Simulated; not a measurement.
# TlBr3, r2SCAN: a self-consistent calculation at fixed positions

Program: an electronic-structure code (development build), plane waves with its own PAW datasets. The cell is a known structure type with other elements put in, then strained and with its atoms displaced. It was generated, and needn't be a real material.

## Input

Lengths are in Å, energies in eV and positions fractional. Keys for the starting density, mixing and convergence are left out.

```yaml
crystal:
  lattice:
    - [5.106404, -0.03179, -0.024647]
    - [-0.03179, 5.103357, -0.107784]
    - [-0.024647, -0.107784, 5.415706]
  atoms:
    - { symbol: Tl, position: [0.049681, 0.012326, 0.070965] }
    - { symbol: Br, position: [0.018291, 0.513474, 0.517115] }
    - { symbol: Br, position: [0.509753, 0.0006, 0.423745] }
    - { symbol: Br, position: [0.46373, 0.478558, 0.014009] }
kpoints:
  mp_grid: { grid: [4, 4, 4], shift: [0.0, 0.5, 0.5] }
magnetization:
  spin_polarized: false
scf:
  occupations: { method: fermi_dirac, width: 0.0976 }
  lower_state_search: "off"
hamiltonian:
  pseudopotentials: { kind: paw }
  xc: r2scan
basis:
  ecutwfc: 500
```

## Result

- Free energy: -19837.5317 eV per cell, -4959.3829 eV per atom (its zero depends on the PAW datasets)
- Energy extrapolated to zero smearing: -19837.4061 eV per cell
- Valence electrons: 34
- k-points at the start of the run: 32
- Spin: not polarised

Electrons near each atom are the smooth valence density's integral over a sphere (radii in Å: Tl 1.40, Br 1.40). The spheres may overlap, only waves up to 11 Å⁻¹ are summed, and the values aren't ionic charges.

| Atom | Electrons |
|---|---|
| Tl 1 | 11.09 |
| Br 2 | 5.84 |
| Br 3 | 5.86 |
| Br 4 | 5.86 |

Long-wave Fourier components of the smooth valence density, as its integral over the cell times exp(-iG·r), in electrons:

| h k l | d, Å | Re | Im |
|---|---|---|---|
| 0 0 1 | 5.412 | 4.57 | -6.77 |
| 1 0 0 | 5.106 | 4.53 | -4.51 |
| 0 1 0 | 5.100 | 4.90 | -1.05 |
| 0 1 -1 | 3.790 | 4.46 | 4.11 |
| 1 0 -1 | 3.732 | 4.03 | -2.08 |
| 1 0 1 | 3.696 | 1.92 | -3.82 |
| 0 1 1 | 3.638 | 3.68 | -6.74 |
| 1 -1 0 | 3.631 | 4.17 | -1.22 |
| 1 1 0 | 3.586 | 3.60 | -0.76 |
| 1 -1 1 | 3.047 | 13.9 | -3.58 |
| 1 1 -1 | 3.039 | 14.9 | -0.11 |
| 1 -1 -1 | 2.985 | 14.6 | 0.73 |
| 1 1 1 | 2.941 | 12.2 | -3.96 |
| 0 0 2 | 2.706 | 9.60 | -3.85 |

This state isn't known to be the ground state.
